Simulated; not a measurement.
# RhN2C2Se2, revPBE: a self-consistent calculation at fixed positions

Program: an electronic-structure code (development build), plane waves with its own PAW datasets. The cell is a known structure type with other elements put in, at an estimated volume. It was generated, and needn't be a real material.

## Input

Lengths are in Å, energies in eV and positions fractional. Keys for the starting density, mixing and convergence are left out.

```yaml
crystal:
  lattice:
    - [0.0, 3.868446, 0.0]
    - [5.534472, -1.934223, 0.0]
    - [1.812548, 0.0, -6.142618]
  atoms:
    - { symbol: Rh, position: [0.0, 0.0, 0.0] }
    - { symbol: "N", position: [0.86201, 0.72402, 0.82944] }
    - { symbol: "N", position: [0.13799, 0.27598, 0.17056] }
    - { symbol: C, position: [0.7618, 0.5236, 0.7829] }
    - { symbol: C, position: [0.2382, 0.4764, 0.2171] }
    - { symbol: Se, position: [0.6218, 0.2436, 0.739] }
    - { symbol: Se, position: [0.3782, 0.7564, 0.261] }
kpoints:
  mp_grid: { grid: [5, 4, 3], shift: [0.5, 0.0, 0.0] }
magnetization:
  spin_polarized: false
scf:
  occupations: { method: fermi_dirac }
  lower_state_search: "off"
hamiltonian:
  pseudopotentials: { kind: paw }
  xc: revpbe
basis:
  ecutwfc: 420
```

## Result

- Free energy: -18625.7173 eV per cell, -2660.8168 eV per atom (its zero depends on the PAW datasets)
- Energy extrapolated to zero smearing: -18625.6516 eV per cell
- Valence electrons: 67
- k-points at the start of the run: 31
- Spin: not polarised

Electrons near each atom are the smooth valence density's integral over a sphere (radii in Å: Rh 1.40, N 1.02, C 1.06, Se 1.40). The spheres may overlap, only waves up to 11 Å⁻¹ are summed, and the values aren't ionic charges.

| Atom | Electrons |
|---|---|
| Rh 1 | 16.17 |
| N 2 | 5.19 |
| N 3 | 5.19 |
| C 4 | 4.77 |
| C 5 | 4.77 |
| Se 6 | 15.54 |
| Se 7 | 15.54 |

Long-wave Fourier components of the smooth valence density, as its integral over the cell times exp(-iG·r), in electrons:

| h k l | d, Å | Re | Im |
|---|---|---|---|
| 0 0 1 | 6.143 | 18.8 | 0.00 |
| 0 1 0 | 5.308 | 7.63 | 0.00 |
| 0 1 1 | 4.733 | 30.3 | 0.00 |
| 1 0 0 | 3.635 | 0.17 | 0.00 |
| 1 -1 0 | 3.635 | 0.17 | 0.00 |
| 0 1 -1 | 3.550 | -6.21 | 0.00 |
| 1 0 1 | 3.270 | -10.5 | 0.00 |
| 1 -1 -1 | 3.270 | -10.5 | 0.00 |
| 0 0 2 | 3.071 | -18.7 | 0.00 |
| 0 1 2 | 3.060 | 5.88 | 0.00 |
| 1 0 -1 | 3.003 | 37.6 | 0.00 |
| 1 -1 1 | 3.003 | 37.6 | 0.00 |
| 0 2 1 | 2.734 | 13.9 | 0.00 |
| 0 2 0 | 2.654 | -12.5 | 0.00 |

This state isn't known to be the ground state.
